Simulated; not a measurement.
# Pb, r2SCAN: a self-consistent calculation at fixed positions

Program: an electronic-structure code (development build), plane waves with its own PAW datasets. The cell is a known structure type with other elements put in, then strained and with its atoms displaced. It was generated, and needn't be a real material.

## Input

Lengths are in Å, energies in eV and positions fractional. Keys for the starting density, mixing and convergence are left out.

```yaml
crystal:
  lattice:
    - [-2.062162, 2.065551, 1.697828]
    - [2.056547, -2.061173, 1.685691]
    - [2.070327, 2.069339, -1.692511]
  atoms:
    - { symbol: Pb, position: [0.996273, 0.074778, 0.983235] }
kpoints:
  mp_grid: { grid: [7, 7, 6], shift: [0.5, 0.0, 0.0] }
magnetization:
  spin_polarized: false
scf:
  occupations: { method: fermi_dirac, width: 0.0712 }
  lower_state_search: "off"
hamiltonian:
  pseudopotentials: { kind: paw }
  xc: r2scan
basis:
  ecutwfc: 500
```

## Result

- Free energy: -11920.8038 eV per cell, -11920.8038 eV per atom (its zero depends on the PAW datasets)
- Energy extrapolated to zero smearing: -11920.7998 eV per cell
- Valence electrons: 14
- k-points at the start of the run: 148
- Spin: not polarised

Electrons near each atom are the smooth valence density's integral over a sphere (radii in Å: Pb 1.40). The spheres may overlap, only waves up to 11 Å⁻¹ are summed, and the values aren't ionic charges.

| Atom | Electrons |
|---|---|
| Pb 1 | 12.01 |

Long-wave Fourier components of the smooth valence density, as its integral over the cell times exp(-iG·r), in electrons:

| h k l | d, Å | Re | Im |
|---|---|---|---|
| 0 0 1 | 2.927 | 7.24 | 0.77 |
| 1 -1 0 | 2.915 | 6.38 | 3.43 |
| 1 0 0 | 2.622 | 6.39 | 0.15 |
| 1 0 -1 | 2.621 | 6.38 | -0.52 |
| 0 1 -1 | 2.615 | 5.35 | -3.47 |
| 0 1 0 | 2.612 | 5.67 | -2.88 |
| 1 -1 1 | 2.067 | 3.72 | 2.53 |
| 1 -1 -1 | 2.063 | 4.15 | 1.70 |
| 1 1 -1 | 1.692 | 2.60 | -1.60 |
| 1 0 1 | 1.625 | 2.77 | 0.36 |
| 1 0 -2 | 1.624 | 2.74 | -0.52 |
| 0 1 -2 | 1.624 | 2.16 | -1.75 |
| 2 -1 0 | 1.623 | 2.42 | 1.37 |
| 2 -1 -1 | 1.621 | 2.54 | 1.11 |

This state isn't known to be the ground state.
